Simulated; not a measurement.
# GdCa2, r2SCAN: a self-consistent calculation at fixed positions

Program: an electronic-structure code (development build), plane waves with its own PAW datasets. The cell is a known structure type with other elements put in, at an estimated volume. It was generated, and needn't be a real material.

## Input

Lengths are in Å, energies in eV and positions fractional. Keys for the starting density, mixing and convergence are left out.

```yaml
crystal:
  lattice:
    - [4.620003, 0.0, 0.0]
    - [-2.310001, 4.001045, 0.0]
    - [0.0, 0.0, 4.525918]
  atoms:
    - { symbol: Gd, position: [0.0, 0.0, 0.0] }
    - { symbol: Ca, position: [0.3333, 0.6667, 0.5] }
    - { symbol: Ca, position: [0.6666, 0.3333, 0.5] }
kpoints:
  mp_grid: { grid: [5, 5, 4], shift: [0.0, 0.0, 0.5] }
magnetization:
  spin_polarized: false
scf:
  occupations: { method: fermi_dirac, width: 0.0214 }
  lower_state_search: standard
hamiltonian:
  pseudopotentials: { kind: paw }
  xc: r2scan
basis:
  ecutwfc: 500
```

## Result

- Free energy: -12978.2077 eV per cell, -4326.0692 eV per atom (its zero depends on the PAW datasets)
- Energy extrapolated to zero smearing: -12978.2057 eV per cell
- Valence electrons: 38
- k-points at the start of the run: 50 (the crystal's symmetry wasn't imposed)
- Spin: not polarised

Electrons near each atom are the smooth valence density's integral over a sphere (radii in Å: Gd 1.40, Ca 1.40). The spheres may overlap, only waves up to 11 Å⁻¹ are summed, and the values aren't ionic charges.

| Atom | Electrons |
|---|---|
| Gd 1 | 15.86 |
| Ca 2 | 8.74 |
| Ca 3 | 8.74 |

Long-wave Fourier components of the smooth valence density, as its integral over the cell times exp(-iG·r), in electrons:

| h k l | d, Å | Re | Im |
|---|---|---|---|
| 0 0 1 | 4.526 | -0.99 | 0.00 |
| 0 1 0 | 4.001 | 6.05 | 0.00 |
| 1 0 0 | 4.001 | 6.05 | 0.00 |
| 1 -1 0 | 4.001 | 6.05 | 0.00 |
| 0 1 1 | 2.998 | 15.9 | 0.00 |
| 0 1 -1 | 2.998 | 15.9 | 0.00 |
| 1 0 1 | 2.998 | 15.9 | 0.00 |
| 1 0 -1 | 2.998 | 15.9 | 0.00 |
| 1 -1 1 | 2.998 | 15.9 | 0.00 |
| 1 -1 -1 | 2.998 | 15.9 | 0.00 |
| 1 1 0 | 2.310 | 16.9 | 0.00 |
| 1 -2 0 | 2.310 | 16.9 | 0.00 |
| 2 -1 0 | 2.310 | 16.9 | 0.01 |
| 0 0 2 | 2.263 | 16.8 | 0.00 |

This state isn't known to be the ground state.
